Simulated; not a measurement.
# Y2Ge2K2S8, a composed functional: a self-consistent calculation at fixed positions

Program: an electronic-structure code (development build), plane waves with its own PAW datasets. The cell is strained, with displaced atoms. It was generated, and needn't be a real material.

## Input

Lengths are in Å, energies in eV and positions fractional. Keys for the starting density, mixing and convergence are left out.

```yaml
crystal:
  lattice:
    - [6.528247, -0.006011, -0.000936]
    - [-0.00621, 6.699082, 0.012049]
    - [-2.714111, 0.017352, 8.129678]
  atoms:
    - { symbol: "Y", position: [0.233912, 0.48748, 0.550592] }
    - { symbol: "Y", position: [0.763389, 0.982775, 0.447121] }
    - { symbol: Ge, position: [0.787585, 0.513087, 0.682058] }
    - { symbol: Ge, position: [0.219434, 0.017703, 0.323683] }
    - { symbol: K, position: [0.259535, 0.497018, 0.062024] }
    - { symbol: K, position: [0.738705, 0.002952, 0.936477] }
    - { symbol: S, position: [0.581123, 0.523282, 0.841785] }
    - { symbol: S, position: [0.424674, 0.018931, 0.162271] }
    - { symbol: S, position: [0.03219, 0.761778, 0.719951] }
    - { symbol: S, position: [0.96667, 0.26026, 0.280003] }
    - { symbol: S, position: [0.991463, 0.24287, 0.706546] }
    - { symbol: S, position: [0.019306, 0.749576, 0.295714] }
    - { symbol: S, position: [0.566291, 0.581487, 0.428121] }
    - { symbol: S, position: [0.433742, 0.082262, 0.572592] }
kpoints:
  mp_grid: { grid: [3, 3, 3], shift: [0.0, 0.0, 0.0] }
magnetization:
  spin_polarized: false
scf:
  occupations: { method: fermi_dirac, width: 0.0898 }
  lower_state_search: "off"
hamiltonian:
  pseudopotentials: { kind: paw }
  xc: { exchange: slater, correlation: vwn5 }
basis:
  ecutwfc: 420
```

## Result

- Free energy: -25892.2388 eV per cell, -1849.4456 eV per atom (its zero depends on the PAW datasets)
- Energy extrapolated to zero smearing: -25892.2388 eV per cell
- Valence electrons: 116
- k-points at the start of the run: 14
- Spin: not polarised

Electrons near each atom are the smooth valence density's integral over a sphere (radii in Å: Y 1.40, Ge 1.40, K 1.40, S 1.32). The spheres may overlap, only waves up to 11 Å⁻¹ are summed, and the values aren't ionic charges.

| Atom | Electrons |
|---|---|
| Y 1 | 8.77 |
| Y 2 | 8.78 |
| Ge 3 | 13.41 |
| Ge 4 | 13.49 |
| K 5 | 7.81 |
| K 6 | 7.80 |
| S 7 | 5.32 |
| S 8 | 5.33 |
| S 9 | 5.33 |
| S 10 | 5.32 |
| S 11 | 5.35 |
| S 12 | 5.39 |
| S 13 | 5.35 |
| S 14 | 5.38 |

Long-wave Fourier components of the smooth valence density, as the integral over the cell of the density times exp(-iG·r), in electrons:

| h k l | d, Å | Re | Im |
|---|---|---|---|
| 0 0 1 | 8.129 | -23.5 | 0.11 |
| 0 1 0 | 6.699 | 0.21 | -0.26 |
| 1 0 0 | 6.192 | 7.63 | -0.24 |
| 1 0 -1 | 5.910 | 17.3 | -0.03 |
| 0 1 1 | 5.179 | -1.32 | -24.8 |
| 0 1 -1 | 5.161 | 0.38 | 24.3 |
| 1 -1 0 | 4.548 | 2.76 | -1.27 |
| 1 1 0 | 4.546 | -3.87 | -1.45 |
| 1 -1 -1 | 4.439 | -4.21 | 9.60 |
| 1 1 -1 | 4.425 | 4.06 | 9.23 |
| 1 0 1 | 4.311 | -26.1 | 1.20 |
| 0 0 2 | 4.065 | -6.45 | 0.91 |
| 1 0 -2 | 4.035 | -11.1 | -0.21 |
| 1 1 1 | 3.628 | 1.89 | 6.79 |

This state isn't known to be the ground state.
